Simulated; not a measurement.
# La4, r2SCAN: a self-consistent calculation at fixed positions

Program: an electronic-structure code (development build), plane waves with its own PAW datasets. The cell is strained, with displaced atoms. It was generated, and needn't be a real material.

## Input

Lengths are in Å, energies in eV and positions fractional. Keys for the starting density, mixing and convergence are left out.

```yaml
crystal:
  lattice:
    - [3.691674, 0.072673, -0.106396]
    - [-1.782901, 3.366387, 0.021094]
    - [-0.343148, -0.119559, 12.087077]
  atoms:
    - { symbol: La, position: [0.994704, 0.993397, 0.999753] }
    - { symbol: La, position: [0.990308, 0.00048, 0.501174] }
    - { symbol: La, position: [0.32811, 0.672612, 0.751591] }
    - { symbol: La, position: [0.664259, 0.329522, 0.254614] }
kpoints:
  mp_grid: { grid: [6, 5, 2], shift: [0.5, 0.5, 0.0] }
magnetization:
  spin_polarized: false
scf:
  occupations: { method: cold, width: 0.1102 }
  lower_state_search: "off"
hamiltonian:
  pseudopotentials: { kind: paw }
  xc: r2scan
basis:
  ecutwfc: 500
```

## Result

- Free energy: -25058.6575 eV per cell, -6264.6644 eV per atom (its zero depends on the PAW datasets)
- Energy extrapolated to zero smearing: -25058.6606 eV per cell
- Valence electrons: 44
- k-points at the start of the run: 30
- Spin: not polarised

Electrons near each atom are the smooth valence density's integral over a sphere (radii in Å: La 1.40). The spheres may overlap, only waves up to 11 Å⁻¹ are summed, and the values aren't ionic charges.

| Atom | Electrons |
|---|---|
| La 1 | 8.24 |
| La 2 | 8.24 |
| La 3 | 8.24 |
| La 4 | 8.24 |

Long-wave Fourier components of the smooth valence density, as its integral over the cell times exp(-iG·r), in electrons:

| h k l | d, Å | Re | Im |
|---|---|---|---|
| 0 0 1 | 12.071 | -0.20 | 0.10 |
| 0 0 2 | 6.035 | 0.00 | 0.56 |
| 0 0 3 | 4.024 | 0.34 | 0.14 |
| 0 1 0 | 3.400 | 5.03 | 0.22 |
| 1 0 0 | 3.292 | 4.59 | 0.32 |
| 0 1 -1 | 3.288 | 8.00 | 0.27 |
| 0 1 1 | 3.258 | -7.82 | 0.45 |
| 1 0 -1 | 3.225 | -7.61 | -0.49 |
| 1 -1 0 | 3.191 | 4.05 | 0.10 |
| 1 0 1 | 3.129 | 7.32 | -0.05 |
| 1 -1 -1 | 3.116 | 7.09 | 0.03 |
| 1 -1 1 | 3.054 | -6.75 | -0.33 |
| 0 0 4 | 3.018 | 15.7 | -0.70 |
| 0 1 -2 | 2.985 | 11.3 | 0.31 |

This state isn't known to be the ground state.
